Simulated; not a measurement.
# Ce2Sn2Au2, a composed functional: a self-consistent calculation at fixed positions

Program: an electronic-structure code (development build), plane waves with its own PAW datasets. The cell is strained, with displaced atoms. It was generated, and needn't be a real material.

## Input

Lengths are in Å, energies in eV and positions fractional. Keys for the starting density, mixing and convergence are left out.

```yaml
crystal:
  lattice:
    - [2.334598, 4.326528, 0.091703]
    - [-2.299953, 4.306526, 0.130767]
    - [-0.063765, 0.209661, 7.782445]
  atoms:
    - { symbol: Ce, position: [0.979137, 0.034282, 0.976869] }
    - { symbol: Ce, position: [0.054927, 0.9571, 0.52178] }
    - { symbol: Sn, position: [0.705871, 0.609792, 0.819135] }
    - { symbol: Sn, position: [0.453997, 0.228763, 0.293913] }
    - { symbol: Au, position: [0.680067, 0.629194, 0.18819] }
    - { symbol: Au, position: [0.366072, 0.350458, 0.730975] }
kpoints:
  mp_grid: { grid: [5, 5, 3], shift: [0.5, 0.5, 0.0] }
magnetization:
  spin_polarized: false
scf:
  occupations: { method: cold, width: 0.1756 }
  lower_state_search: standard
hamiltonian:
  pseudopotentials: { kind: paw }
  xc: { exchange: r2scan, correlation: pbesol }
basis:
  ecutwfc: 500
```

## Result

- Free energy: -51652.3836 eV per cell, -8608.7306 eV per atom (its zero depends on the PAW datasets)
- Energy extrapolated to zero smearing: -51652.3423 eV per cell
- Valence electrons: 90
- k-points at the start of the run: 38
- Spin: not polarised

Electrons near each atom are the smooth valence density's integral over a sphere (radii in Å: Ce 1.40, Sn 1.40, Au 1.40). The spheres may overlap, only waves up to 11 Å⁻¹ are summed, and the values aren't ionic charges.

| Atom | Electrons |
|---|---|
| Ce 1 | 9.44 |
| Ce 2 | 9.27 |
| Sn 3 | 12.55 |
| Sn 4 | 12.35 |
| Au 5 | 17.93 |
| Au 6 | 17.95 |

Long-wave Fourier components of the smooth valence density, as the integral over the cell of the density times exp(-iG·r), in electrons:

| h k l | d, Å | Re | Im |
|---|---|---|---|
| 0 0 1 | 7.774 | 6.47 | 3.31 |
| 1 1 0 | 4.312 | -2.72 | -0.49 |
| 1 0 0 | 4.097 | -15.3 | 7.87 |
| 0 1 0 | 4.067 | -11.9 | -4.55 |
| 0 0 2 | 3.887 | -26.2 | -0.34 |
| 1 1 1 | 3.858 | -10.9 | -9.04 |
| 1 1 -1 | 3.689 | 6.56 | -16.5 |
| 0 1 1 | 3.664 | -0.54 | 1.81 |
| 1 0 1 | 3.640 | 11.4 | 17.7 |
| 1 0 -1 | 3.610 | -10.1 | 8.81 |
| 0 1 -1 | 3.546 | -11.3 | 12.6 |
| 1 1 2 | 2.966 | 15.7 | -6.09 |
| 0 1 2 | 2.867 | 27.2 | 9.52 |
| 1 0 2 | 2.834 | 25.7 | -3.15 |

This state isn't known to be the ground state. Spin polarisation was switched off, and a magnetic state may lie much lower.
